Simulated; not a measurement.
# Ni2Pb2Br6, PBE0: a self-consistent calculation at fixed positions

Program: an electronic-structure code (development build), plane waves with its own PAW datasets. The cell is a known structure type with other elements put in, at an estimated volume. It was generated, and needn't be a real material.

## Input

Lengths are in Å, energies in eV and positions fractional. Keys for the starting density, mixing and convergence are left out.

```yaml
crystal:
  lattice:
    - [3.556265, 6.159622, 0.0]
    - [-3.556265, 6.159622, 0.0]
    - [0.0, -4.106415, 6.49821]
  atoms:
    - { symbol: Ni, position: [0.3506, 0.3506, 0.0518] }
    - { symbol: Ni, position: [0.6494, 0.6494, 0.9482] }
    - { symbol: Pb, position: [0.1445, 0.1445, 0.4335] }
    - { symbol: Pb, position: [0.8555, 0.8555, 0.5665] }
    - { symbol: Br, position: [0.5606, 0.9482, 0.7365] }
    - { symbol: Br, position: [0.2277, 0.5606, 0.7365] }
    - { symbol: Br, position: [0.9482, 0.2277, 0.7365] }
    - { symbol: Br, position: [0.4394, 0.0518, 0.2635] }
    - { symbol: Br, position: [0.7723, 0.4394, 0.2635] }
    - { symbol: Br, position: [0.0518, 0.7723, 0.2635] }
kpoints:
  mp_grid: { grid: [2, 2, 2], shift: [0, 0, 0] }
magnetization:
  spin_polarized: false
scf:
  occupations: { method: cold, width: 0.0206 }
hamiltonian:
  pseudopotentials: { kind: paw }
  xc: pbe0
basis:
  ecutwfc: 420
```

## Result

The hybrid ran on the mesh above. Its free energy and density were then corrected to a 3×3×3 mesh, by adding the change that a PBE run showed between the two meshes.

- Free energy: -52198.9967 eV per cell, -5219.8997 eV per atom (its zero depends on the PAW datasets)
- Valence electrons: 106
- k-points at the start of the run: 4
- Spin: not polarised

Electrons near each atom are the smooth valence density's integral over a sphere (radii in Å: Ni 1.38, Pb 1.40, Br 1.40). The spheres may overlap, only waves up to 11 Å⁻¹ are summed, and the values aren't ionic charges.

| Atom | Electrons |
|---|---|
| Ni 1 | 16.89 |
| Ni 2 | 16.89 |
| Pb 3 | 12.06 |
| Pb 4 | 12.06 |
| Br 5 | 6.14 |
| Br 6 | 6.14 |
| Br 7 | 6.14 |
| Br 8 | 6.14 |
| Br 9 | 6.14 |
| Br 10 | 6.14 |

Long-wave Fourier components of the smooth valence density, as its integral over the cell times exp(-iG·r), in electrons:

| h k l | d, Å | Re | Im |
|---|---|---|---|
| 0 0 1 | 6.498 | 7.18 | 0.00 |
| 0 1 0 | 5.873 | -3.71 | 0.00 |
| 1 0 0 | 5.873 | -3.71 | 0.00 |
| 1 1 -1 | 5.873 | -3.71 | 0.00 |
| 1 0 -1 | 5.207 | -18.3 | 0.00 |
| 0 1 -1 | 5.207 | -18.3 | 0.00 |
| 1 1 0 | 5.207 | -18.3 | 0.00 |
| 1 1 -2 | 3.822 | -38.2 | 0.00 |
| 0 1 1 | 3.822 | -38.2 | 0.00 |
| 1 0 1 | 3.822 | -38.2 | 0.00 |
| 1 -1 0 | 3.556 | 35.8 | 0.00 |
| 2 1 -1 | 3.556 | 35.8 | 0.00 |
| 1 2 -1 | 3.556 | 35.8 | 0.00 |
| 0 1 -2 | 3.294 | -2.96 | 0.00 |

This state isn't known to be the ground state.
